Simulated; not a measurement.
# Ba3Ag2O8, a composed functional: a self-consistent calculation at fixed positions

Program: an electronic-structure code (development build), plane waves with its own PAW datasets. The cell is a known structure type with other elements put in, then strained and with its atoms displaced. It was generated, and needn't be a real material.

## Input

Lengths are in Å, energies in eV and positions fractional. Keys for the starting density, mixing and convergence are left out.

```yaml
crystal:
  lattice:
    - [5.575876, -0.030765, 0.052461]
    - [-2.814581, 4.959185, -0.16336]
    - [-2.731716, 1.466816, 7.08048]
  atoms:
    - { symbol: Ba, position: [0.997026, 0.9985, 0.005302] }
    - { symbol: Ba, position: [0.207895, 0.795209, 0.620311] }
    - { symbol: Ba, position: [0.798794, 0.214717, 0.373832] }
    - { symbol: Ag, position: [0.407487, 0.593265, 0.215453] }
    - { symbol: Ag, position: [0.593318, 0.406121, 0.778969] }
    - { symbol: O, position: [0.739706, 0.287929, 0.693439] }
    - { symbol: O, position: [0.733058, 0.757365, 0.693848] }
    - { symbol: O, position: [0.241477, 0.277579, 0.695883] }
    - { symbol: O, position: [0.258195, 0.728426, 0.297918] }
    - { symbol: O, position: [0.760887, 0.723638, 0.309749] }
    - { symbol: O, position: [0.282215, 0.250533, 0.308392] }
    - { symbol: O, position: [0.307863, 0.661054, 0.980199] }
    - { symbol: O, position: [0.664659, 0.328145, 0.007945] }
kpoints:
  mp_grid: { grid: [4, 4, 3], shift: [0.0, 0.0, 0.0] }
magnetization:
  spin_polarized: false
scf:
  occupations: { method: tetrahedron }
  lower_state_search: "off"
hamiltonian:
  pseudopotentials: { kind: paw }
  xc: { exchange: { pbe: 0.41, slater: 0.59 }, correlation: lyp }
basis:
  ecutwfc: 420
```

## Result

- Free energy: -36810.3172 eV per cell, -2831.5629 eV per atom (its zero depends on the PAW datasets)
- Valence electrons: 116
- k-points at the start of the run: 26
- Spin: not polarised

Electrons near each atom are the smooth valence density's integral over a sphere (radii in Å: Ba 1.40, Ag 1.40, O 0.95). The spheres may overlap, only waves up to 11 Å⁻¹ are summed, and the values aren't ionic charges.

| Atom | Electrons |
|---|---|
| Ba 1 | 7.36 |
| Ba 2 | 7.39 |
| Ba 3 | 7.38 |
| Ag 4 | 20.80 |
| Ag 5 | 21.16 |
| O 6 | 5.80 |
| O 7 | 5.71 |
| O 8 | 5.78 |
| O 9 | 5.72 |
| O 10 | 5.76 |
| O 11 | 5.74 |
| O 12 | 5.75 |
| O 13 | 5.82 |

Long-wave Fourier components of the smooth valence density, as its integral over the cell times exp(-iG·r), in electrons:

| h k l | d, Å | Re | Im |
|---|---|---|---|
| 0 0 1 | 7.143 | 3.03 | 0.05 |
| 0 1 0 | 4.871 | -25.7 | -0.09 |
| 1 -1 -1 | 4.711 | -24.0 | 0.76 |
| 1 0 0 | 4.704 | -22.5 | -0.28 |
| 1 -1 0 | 4.512 | 12.2 | -1.28 |
| 1 0 -1 | 4.425 | 12.1 | -0.59 |
| 0 1 1 | 4.394 | 12.1 | -0.35 |
| 0 1 -1 | 3.735 | -22.6 | 0.65 |
| 0 0 2 | 3.572 | -33.5 | -0.50 |
| 1 0 1 | 3.569 | -22.7 | -0.83 |
| 1 -1 -2 | 3.531 | -22.7 | 0.92 |
| 1 -1 1 | 3.290 | 26.4 | 0.62 |
| 1 0 -2 | 3.225 | 26.6 | -0.55 |
| 0 1 2 | 3.152 | 27.0 | 0.03 |

This state isn't known to be the ground state.
